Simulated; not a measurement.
# Tl4Sc2S6, a composed functional: a self-consistent calculation at fixed positions

Program: an electronic-structure code (development build), plane waves with its own PAW datasets. The cell is a known structure type with other elements put in, then strained and with its atoms displaced. It was generated, and needn't be a real material.

## Input

Lengths are in Å, energies in eV and positions fractional. Keys for the starting density, mixing and convergence are left out.

```yaml
crystal:
  lattice:
    - [7.929033, -0.166106, 0.065207]
    - [-0.079006, 3.590422, -0.081572]
    - [-1.255263, -0.192678, 10.135855]
  atoms:
    - { symbol: Tl, position: [0.041198, 0.253697, 0.659353] }
    - { symbol: Tl, position: [0.96356, 0.701754, 0.355233] }
    - { symbol: Tl, position: [0.756061, 0.303923, 0.04699] }
    - { symbol: Tl, position: [0.217006, 0.759531, 0.987785] }
    - { symbol: Sc, position: [0.411649, 0.257918, 0.337978] }
    - { symbol: Sc, position: [0.555725, 0.761494, 0.678107] }
    - { symbol: S, position: [0.116826, 0.215582, 0.197874] }
    - { symbol: S, position: [0.888603, 0.760731, 0.840186] }
    - { symbol: S, position: [0.446094, 0.227937, 0.797923] }
    - { symbol: S, position: [0.568461, 0.779003, 0.219245] }
    - { symbol: S, position: [0.715586, 0.201834, 0.534606] }
    - { symbol: S, position: [0.287102, 0.781029, 0.472301] }
kpoints:
  mp_grid: { grid: [3, 5, 2], shift: [0.5, 0.5, 0.5] }
magnetization:
  spin_polarized: false
scf:
  occupations: { method: fermi_dirac }
  lower_state_search: "off"
hamiltonian:
  pseudopotentials: { kind: paw }
  xc: { exchange: r2scan, correlation: pbe }
basis:
  ecutwfc: 500
```

## Result

- Free energy: -55555.1413 eV per cell, -4629.5951 eV per atom (its zero depends on the PAW datasets)
- Energy extrapolated to zero smearing: -55555.0392 eV per cell
- Valence electrons: 110
- k-points at the start of the run: 15
- Spin: not polarised

Electrons near each atom are the smooth valence density's integral over a sphere (radii in Å: Tl 1.40, Sc 1.40, S 1.32). The spheres may overlap, only waves up to 11 Å⁻¹ are summed, and the values aren't ionic charges.

| Atom | Electrons |
|---|---|
| Tl 1 | 11.18 |
| Tl 2 | 11.21 |
| Tl 3 | 11.14 |
| Tl 4 | 11.16 |
| Sc 5 | 9.50 |
| Sc 6 | 9.53 |
| S 7 | 5.33 |
| S 8 | 5.21 |
| S 9 | 5.43 |
| S 10 | 5.32 |
| S 11 | 5.30 |
| S 12 | 5.43 |

Long-wave Fourier components of the smooth valence density, as its integral over the cell times exp(-iG·r), in electrons:

| h k l | d, Å | Re | Im |
|---|---|---|---|
| 0 0 1 | 10.138 | -3.62 | -1.93 |
| 1 0 0 | 7.870 | 3.46 | -1.54 |
| 1 0 -1 | 6.599 | 4.52 | 2.48 |
| 1 0 1 | 5.894 | -1.32 | 0.56 |
| 0 0 2 | 5.069 | -2.73 | -0.63 |
| 1 0 -2 | 4.507 | -3.53 | -0.91 |
| 1 0 2 | 4.053 | 13.3 | 0.65 |
| 2 0 0 | 3.935 | 7.41 | -1.80 |
| 2 0 -1 | 3.821 | -26.4 | -8.23 |
| 0 1 0 | 3.585 | -0.89 | 0.15 |
| 2 0 1 | 3.533 | -13.4 | 1.31 |
| 0 1 -1 | 3.428 | -1.12 | -1.50 |
| 0 0 3 | 3.380 | 25.4 | -5.15 |
| 0 1 1 | 3.334 | -1.98 | 3.88 |

This state isn't known to be the ground state.
